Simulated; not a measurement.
# C4GaInCd, r2SCAN: a self-consistent calculation at fixed positions

Program: an electronic-structure code (development build), plane waves with its own PAW datasets. The cell is a known structure type with other elements put in, then strained and with its atoms displaced. It was generated, and needn't be a real material.

## Input

Lengths are in Å, energies in eV and positions fractional. Keys for the starting density, mixing and convergence are left out.

```yaml
crystal:
  lattice:
    - [3.437029, 0.031095, -0.00541]
    - [-1.691585, 2.964893, -0.027222]
    - [-0.017586, -0.112323, 11.07661]
  atoms:
    - { symbol: C, position: [0.970051, 0.985867, 0.349243] }
    - { symbol: C, position: [0.331966, 0.63218, 0.112041] }
    - { symbol: Ga, position: [0.315477, 0.642396, 0.303485] }
    - { symbol: In, position: [0.388555, 0.674967, 0.809275] }
    - { symbol: Cd, position: [0.070887, 0.061028, 0.532255] }
    - { symbol: C, position: [0.737472, 0.358027, 0.900407] }
    - { symbol: C, position: [0.296048, 0.63315, 0.615671] }
kpoints:
  mp_grid: { grid: [6, 6, 2], shift: [0.0, 0.5, 0.0] }
magnetization:
  spin_polarized: false
scf:
  occupations: { method: fermi_dirac }
  lower_state_search: "off"
hamiltonian:
  pseudopotentials: { kind: paw }
  xc: r2scan
basis:
  ecutwfc: 500
```

## Result

- Free energy: -18659.6930 eV per cell, -2665.6704 eV per atom (its zero depends on the PAW datasets)
- Energy extrapolated to zero smearing: -18659.6234 eV per cell
- Valence electrons: 62
- k-points at the start of the run: 36
- Spin: not polarised

Electrons near each atom are the smooth valence density's integral over a sphere (radii in Å: C 1.06, Ga 1.40, In 1.40, Cd 1.40). The spheres may overlap, only waves up to 11 Å⁻¹ are summed, and the values aren't ionic charges.

| Atom | Electrons |
|---|---|
| C 1 | 3.73 |
| C 2 | 2.97 |
| Ga 3 | 12.48 |
| In 4 | 11.76 |
| Cd 5 | 19.30 |
| C 6 | 3.37 |
| C 7 | 3.66 |

Long-wave Fourier components of the smooth valence density, as its integral over the cell times exp(-iG·r), in electrons:

| h k l | d, Å | Re | Im |
|---|---|---|---|
| 0 0 1 | 11.075 | -17.6 | 2.74 |
| 0 0 2 | 5.537 | 0.22 | 7.33 |
| 0 0 3 | 3.692 | -9.54 | 12.0 |
| 1 0 0 | 3.001 | 3.18 | -20.3 |
| 0 1 0 | 2.980 | 1.29 | 10.5 |
| 1 -1 0 | 2.954 | 6.27 | 17.1 |
| 1 0 -1 | 2.905 | -11.4 | 9.51 |
| 0 1 -1 | 2.892 | -16.1 | 1.50 |
| 1 0 1 | 2.887 | -16.9 | 7.05 |
| 0 1 1 | 2.863 | -11.0 | 5.12 |
| 1 -1 1 | 2.860 | -12.1 | 1.32 |
| 1 -1 -1 | 2.849 | -16.0 | -2.34 |
| 0 0 4 | 2.769 | 4.00 | -25.8 |
| 1 0 -2 | 2.652 | 15.7 | 11.1 |

This state isn't known to be the ground state.
